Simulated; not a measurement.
# F6K2Na, a composed functional: a self-consistent calculation at fixed positions

Program: an electronic-structure code (development build), plane waves with its own PAW datasets. The cell is a crystal's, with a point defect. It was generated, and needn't be a real material.

## Input

Lengths are in Å, energies in eV and positions fractional. Keys for the starting density, mixing and convergence are left out.

```yaml
crystal:
  lattice:
    - [0.000497, 4.021798, 4.024931]
    - [4.029875, -0.001647, 4.027075]
    - [4.029015, 4.023082, -0.000786]
  atoms:
    - { symbol: F, position: [0.721448, 0.222347, 0.283345] }
    - { symbol: F, position: [0.216499, 0.794851, 0.203905] }
    - { symbol: F, position: [0.250776, 0.734774, 0.815103] }
    - { symbol: F, position: [0.789102, 0.224394, 0.794842] }
    - { symbol: F, position: [0.234785, 0.241742, 0.782869] }
    - { symbol: F, position: [0.783826, 0.804269, 0.240204] }
    - { symbol: K, position: [0.30537, 0.249311, 0.215709] }
    - { symbol: K, position: [0.731929, 0.734618, 0.754293] }
    - { symbol: Na, position: [0.476389, 0.551742, 0.491412] }
kpoints:
  mp_grid: { grid: [4, 4, 4], shift: [0.0, 0.0, 0.0] }
magnetization:
  spin_polarized: false
scf:
  occupations: { method: tetrahedron }
  lower_state_search: "off"
hamiltonian:
  pseudopotentials: { kind: paw }
  xc: { exchange: pbe, correlation: pbe }
basis:
  ecutwfc: 420
```

## Result

- Free energy: -9408.8233 eV per cell, -1045.4248 eV per atom (its zero depends on the PAW datasets)
- Valence electrons: 69
- k-points at the start of the run: 36
- Spin: not polarised

Electrons near each atom are the smooth valence density's integral over a sphere (radii in Å: F 0.96, K 1.40, Na 1.40). The spheres may overlap, only waves up to 11 Å⁻¹ are summed, and the values aren't ionic charges.

| Atom | Electrons |
|---|---|
| F 1 | 6.52 |
| F 2 | 6.48 |
| F 3 | 6.53 |
| F 4 | 6.48 |
| F 5 | 6.50 |
| F 6 | 6.49 |
| K 7 | 7.88 |
| K 8 | 7.86 |
| Na 9 | 8.60 |

Long-wave Fourier components of the smooth valence density, as its integral over the cell times exp(-iG·r), in electrons:

| h k l | d, Å | Re | Im |
|---|---|---|---|
| 0 1 0 | 4.651 | -2.13 | 1.88 |
| 0 0 1 | 4.650 | 0.50 | -0.69 |
| 1 1 1 | 4.648 | 3.72 | -0.28 |
| 1 0 0 | 4.648 | -6.98 | -1.06 |
| 0 1 1 | 4.029 | 6.84 | -4.99 |
| 1 1 0 | 4.026 | 8.02 | 3.56 |
| 1 0 1 | 4.023 | 8.00 | -2.35 |
| 1 2 1 | 2.849 | 6.66 | -0.04 |
| 1 0 -1 | 2.848 | 6.03 | -5.76 |
| 1 -1 0 | 2.847 | 5.68 | 2.42 |
| 0 1 -1 | 2.847 | 5.95 | 2.99 |
| 1 1 2 | 2.847 | 7.86 | 1.65 |
| 2 1 1 | 2.845 | 7.02 | 3.43 |
| 0 2 1 | 2.430 | -3.17 | 2.46 |

This state isn't known to be the ground state.
